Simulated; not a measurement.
# Ta4Te4Se4Ga, PBE: a self-consistent calculation at fixed positions

Program: an electronic-structure code (development build), plane waves with its own PAW datasets. The cell is disordered. It was generated, and needn't be a real material.

## Input

Lengths are in Å, energies in eV and positions fractional. Keys for the starting density, mixing and convergence are left out.

```yaml
crystal:
  lattice:
    - [6.204764, 0.297945, 0.819021]
    - [-0.39411, 7.843597, 0.519883]
    - [0.264681, 0.44068, 6.855241]
  atoms:
    - { symbol: Ta, position: [0.610742, 0.803355, 0.270567] }
    - { symbol: Ta, position: [0.830772, 0.096139, 0.893347] }
    - { symbol: Ta, position: [0.31539, 0.952888, 0.655906] }
    - { symbol: Ta, position: [0.383968, 0.368275, 0.655988] }
    - { symbol: Te, position: [0.168415, 0.545076, 0.309996] }
    - { symbol: Te, position: [0.455287, 0.639797, 0.929731] }
    - { symbol: Te, position: [0.87784, 0.20299, 0.433818] }
    - { symbol: Te, position: [0.83339, 0.534462, 0.662948] }
    - { symbol: Se, position: [0.027568, 0.754755, 0.999448] }
    - { symbol: Se, position: [0.351667, 0.070691, 0.050336] }
    - { symbol: Se, position: [0.0228, 0.415052, 0.994928] }
    - { symbol: Se, position: [0.613381, 0.413043, 0.218572] }
    - { symbol: Ga, position: [0.060285, 0.89037, 0.335741] }
kpoints:
  mp_grid: { grid: [3, 3, 3], shift: [0.0, 0.5, 0.5] }
magnetization:
  spin_polarized: false
scf:
  occupations: { method: fermi_dirac }
  lower_state_search: "off"
hamiltonian:
  pseudopotentials: { kind: paw }
  xc: pbe
basis:
  ecutwfc: 420
```

## Result

- Free energy: -93296.9208 eV per cell, -7176.6862 eV per atom (its zero depends on the PAW datasets)
- Energy extrapolated to zero smearing: -93296.7082 eV per cell
- Valence electrons: 193
- k-points at the start of the run: 14
- Spin: not polarised

Electrons near each atom are the smooth valence density's integral over a sphere (radii in Å: Ta 1.40, Te 1.40, Se 1.40, Ga 1.40). The spheres may overlap, only waves up to 11 Å⁻¹ are summed, and the values aren't ionic charges.

| Atom | Electrons |
|---|---|
| Ta 1 | 10.71 |
| Ta 2 | 10.66 |
| Ta 3 | 10.69 |
| Ta 4 | 10.71 |
| Te 5 | 14.13 |
| Te 6 | 14.13 |
| Te 7 | 13.97 |
| Te 8 | 14.04 |
| Se 9 | 15.06 |
| Se 10 | 14.84 |
| Se 11 | 15.01 |
| Se 12 | 14.94 |
| Ga 13 | 11.91 |

Long-wave Fourier components of the smooth valence density, as its integral over the cell times exp(-iG·r), in electrons:

| h k l | d, Å | Re | Im |
|---|---|---|---|
| 0 1 0 | 7.805 | -18.9 | 4.54 |
| 0 0 1 | 6.716 | 22.1 | -15.0 |
| 1 0 0 | 6.172 | 14.7 | -6.10 |
| 0 1 1 | 5.449 | 4.13 | 10.4 |
| 1 0 1 | 4.993 | -1.41 | -13.2 |
| 1 -1 0 | 4.879 | -13.3 | -10.8 |
| 1 1 0 | 4.804 | 11.4 | -8.01 |
| 0 1 -1 | 4.795 | -7.06 | 10.5 |
| 1 1 1 | 4.373 | 0.16 | -7.38 |
| 1 0 -1 | 4.199 | -2.85 | -5.59 |
| 1 -1 1 | 4.056 | -3.02 | -1.39 |
| 0 2 0 | 3.903 | 20.0 | 5.26 |
| 1 -1 -1 | 3.847 | -5.85 | -1.78 |
| 0 2 1 | 3.580 | 14.3 | -7.15 |

This state isn't known to be the ground state.
